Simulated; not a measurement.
# Cr4Y4, r2SCAN: a self-consistent calculation at fixed positions

Program: an electronic-structure code (development build), plane waves with its own PAW datasets. The cell is a known structure type with other elements put in, at an estimated volume. It was generated, and needn't be a real material.

## Input

Lengths are in Å, energies in eV and positions fractional. Keys for the starting density, mixing and convergence are left out.

```yaml
crystal:
  lattice:
    - [4.99887372, 0.0, 0.0]
    - [0.0, 4.99887372, 0.0]
    - [0.0, 0.0, 4.99887372]
  atoms:
    - { symbol: Cr, position: [0.138, 0.138, 0.138] }
    - { symbol: Cr, position: [0.362, 0.862, 0.638] }
    - { symbol: Cr, position: [0.638, 0.362, 0.862] }
    - { symbol: Cr, position: [0.862, 0.638, 0.362] }
    - { symbol: "Y", position: [0.846, 0.846, 0.846] }
    - { symbol: "Y", position: [0.654, 0.154, 0.346] }
    - { symbol: "Y", position: [0.346, 0.654, 0.154] }
    - { symbol: "Y", position: [0.154, 0.346, 0.654] }
kpoints:
  mp_grid: { grid: [4, 4, 4], shift: [0.5, 0.5, 0.5] }
magnetization:
  spin_polarized: false
scf:
  occupations: { method: fermi_dirac, width: 0.1352 }
  lower_state_search: "off"
hamiltonian:
  pseudopotentials: { kind: paw }
  xc: r2scan
basis:
  ecutwfc: 500
```

## Result

- Free energy: -28956.6354 eV per cell, -3619.5794 eV per atom (its zero depends on the PAW datasets)
- Energy extrapolated to zero smearing: -28956.1922 eV per cell
- Valence electrons: 100
- k-points at the start of the run: 4
- Spin: not polarised

Electrons near each atom are the smooth valence density's integral over a sphere (radii in Å: Cr 1.40, Y 1.40). The spheres may overlap, only waves up to 11 Å⁻¹ are summed, and the values aren't ionic charges.

| Atom | Electrons |
|---|---|
| Cr 1 | 13.70 |
| Cr 2 | 13.70 |
| Cr 3 | 13.70 |
| Cr 4 | 13.70 |
| Y 5 | 9.61 |
| Y 6 | 9.61 |
| Y 7 | 9.61 |
| Y 8 | 9.61 |

Long-wave Fourier components of the smooth valence density, as its integral over the cell times exp(-iG·r), in electrons:

| h k l | d, Å | Re | Im |
|---|---|---|---|
| 0 1 1 | 3.535 | 0.00 | -8.73 |
| 0 1 -1 | 3.535 | 0.00 | -8.73 |
| 1 0 1 | 3.535 | 0.00 | -8.73 |
| 1 0 -1 | 3.535 | 0.00 | 8.73 |
| 1 1 0 | 3.535 | 0.00 | -8.73 |
| 1 -1 0 | 3.535 | 0.00 | -8.73 |
| 1 1 1 | 2.886 | 13.8 | 5.00 |
| 1 1 -1 | 2.886 | 13.8 | -5.00 |
| 1 -1 1 | 2.886 | 13.8 | -5.00 |
| 1 -1 -1 | 2.886 | 13.8 | 5.00 |
| 0 0 2 | 2.499 | -11.3 | 0.00 |
| 0 2 0 | 2.499 | -11.3 | 0.00 |
| 2 0 0 | 2.499 | -11.3 | 0.00 |
| 0 1 2 | 2.236 | 0.00 | -11.3 |

This state isn't known to be the ground state.
